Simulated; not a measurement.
# NbS2Mn, HSE06: a self-consistent calculation at fixed positions

Program: an electronic-structure code (development build), plane waves with its own PAW datasets. The cell is a known structure type with other elements put in, then strained and with its atoms displaced. It was generated, and needn't be a real material.

## Input

Lengths are in Å, energies in eV and positions fractional. Keys for the starting density, mixing and convergence are left out.

```yaml
crystal:
  lattice:
    - [1.592848, 2.770532, 0.002453]
    - [-1.592706, 2.77045, 0.002708]
    - [-0.00058, -1.840751, 6.660622]
  atoms:
    - { symbol: Nb, position: [0.001313, 0.031078, 0.013044], spin: 1.0 }
    - { symbol: S, position: [0.581138, 0.625578, 0.837408] }
    - { symbol: Mn, position: [0.831083, 0.820581, 0.475729], spin: -4.5 }
    - { symbol: S, position: [0.378732, 0.401941, 0.197394] }
kpoints:
  mp_grid: { grid: [7, 7, 3], shift: [0, 0, 0] }
magnetization:
  spin_polarized: true
scf:
  occupations: { method: fermi_dirac, width: 0.023 }
hamiltonian:
  pseudopotentials: { kind: paw }
  xc: hse06
basis:
  ecutwfc: 420
```

## Result

- Free energy: -10256.2442 eV per cell, -2564.0610 eV per atom (its zero depends on the PAW datasets)
- Energy extrapolated to zero smearing: -10256.2435 eV per cell
- Valence electrons: 40
- k-points at the start of the run: 74
- Spin: collinear
- Total spin moment of the cell: about -4.4 μB

Electrons near each atom are the smooth valence density's integral over a sphere (radii in Å: Nb 1.40, S 1.32, Mn 1.40). The spheres may overlap, only waves up to 11 Å⁻¹ are summed, and the values aren't ionic charges. The spin moments are the program's own, from other spheres that don't overlap.

| Atom | Electrons | Spin moment, μB |
|---|---|---|
| Nb 1 | 12.85 | -0.01 |
| S 2 | 6.19 | -0.02 |
| Mn 3 | 13.87 | -4.25 |
| S 4 | 6.22 | -0.02 |

Long-wave Fourier components of the smooth valence density, as its integral over the cell times exp(-iG·r), in electrons:

| h k l | d, Å | Re | Im |
|---|---|---|---|
| 0 0 1 | 6.662 | 1.96 | -3.44 |
| 0 0 2 | 3.331 | 14.1 | 2.92 |
| 1 1 -1 | 2.744 | 7.04 | -10.0 |
| 1 0 0 | 2.736 | 7.35 | 7.93 |
| 0 1 0 | 2.736 | 6.82 | 7.83 |
| 1 1 0 | 2.671 | 1.27 | 6.56 |
| 1 0 -1 | 2.661 | 0.84 | -6.88 |
| 0 1 -1 | 2.661 | 1.63 | -8.53 |
| 1 1 -2 | 2.421 | -0.47 | 7.44 |
| 0 1 1 | 2.418 | -0.58 | -9.35 |
| 1 0 1 | 2.418 | -0.93 | -8.88 |
| 1 1 1 | 2.279 | 13.2 | -7.64 |
| 1 0 -2 | 2.271 | 13.3 | 7.45 |
| 0 1 -2 | 2.271 | 13.2 | 6.43 |

This state isn't known to be the ground state.
